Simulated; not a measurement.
# Cu2S2O8, a composed functional: a self-consistent calculation at fixed positions

Program: an electronic-structure code (development build), plane waves with its own PAW datasets. The cell is a known structure type with other elements put in, at an estimated volume. It was generated, and needn't be a real material.

## Input

Lengths are in Å, energies in eV and positions fractional. Keys for the starting density, mixing and convergence are left out.

```yaml
crystal:
  lattice:
    - [0.0, 4.86110047, 0.0]
    - [4.86110047, 0.0, 0.0]
    - [2.43055074, 2.43055074, -5.40461559]
  atoms:
    - { symbol: Cu, position: [0.5, 0.5, 0.0] }
    - { symbol: Cu, position: [0.25, 0.75, 0.5] }
    - { symbol: S, position: [0.0, 0.0, 0.0] }
    - { symbol: S, position: [0.75, 0.25, 0.5] }
    - { symbol: O, position: [0.2333, 0.3355, 0.8456] }
    - { symbol: O, position: [0.0855, 0.1711, 0.3456] }
    - { symbol: O, position: [0.9211, 0.8189, 0.8456] }
    - { symbol: O, position: [0.5689, 0.4833, 0.3456] }
    - { symbol: O, position: [0.5167, 0.9145, 0.6544] }
    - { symbol: O, position: [0.6645, 0.0789, 0.1544] }
    - { symbol: O, position: [0.8289, 0.4311, 0.6544] }
    - { symbol: O, position: [0.1811, 0.7667, 0.1544] }
kpoints:
  mp_grid: { grid: [4, 4, 4], shift: [0.0, 0.0, 0.0] }
magnetization:
  spin_polarized: false
scf:
  occupations: { method: fermi_dirac }
  lower_state_search: "off"
hamiltonian:
  pseudopotentials: { kind: paw }
  xc: { exchange: r2scan, correlation: pbesol }
basis:
  ecutwfc: 500
```

## Result

- Free energy: -19632.7854 eV per cell, -1636.0655 eV per atom (its zero depends on the PAW datasets)
- Energy extrapolated to zero smearing: -19632.6270 eV per cell
- Valence electrons: 98
- k-points at the start of the run: 14
- Spin: not polarised

Electrons near each atom are the smooth valence density's integral over a sphere (radii in Å: Cu 1.40, S 1.32, O 0.95). The spheres may overlap, only waves up to 11 Å⁻¹ are summed, and the values aren't ionic charges.

| Atom | Electrons |
|---|---|
| Cu 1 | 18.10 |
| Cu 2 | 18.10 |
| S 3 | 6.84 |
| S 4 | 6.84 |
| O 5 | 5.67 |
| O 6 | 5.67 |
| O 7 | 5.67 |
| O 8 | 5.67 |
| O 9 | 5.67 |
| O 10 | 5.67 |
| O 11 | 5.67 |
| O 12 | 5.67 |

Long-wave Fourier components of the smooth valence density, as its integral over the cell times exp(-iG·r), in electrons:

| h k l | d, Å | Re | Im |
|---|---|---|---|
| 0 1 1 | 4.433 | -11.1 | -11.1 |
| 1 0 1 | 4.433 | -11.1 | 11.1 |
| 0 1 0 | 4.433 | -11.1 | 11.1 |
| 1 0 0 | 4.433 | -11.1 | -11.1 |
| 1 1 0 | 2.900 | 31.8 | 0.00 |
| 1 1 2 | 2.900 | 31.8 | 0.00 |
| 1 -1 1 | 2.900 | 31.8 | 0.00 |
| 1 -1 -1 | 2.900 | 31.8 | 0.00 |
| 0 1 2 | 2.895 | -6.51 | 6.51 |
| 1 0 2 | 2.895 | -6.51 | -6.51 |
| 0 1 -1 | 2.895 | -6.51 | -6.51 |
| 1 0 -1 | 2.895 | -6.51 | 6.51 |
| 0 0 2 | 2.702 | 19.4 | 0.00 |
| 0 2 1 | 2.431 | 8.21 | 0.00 |

This state isn't known to be the ground state.
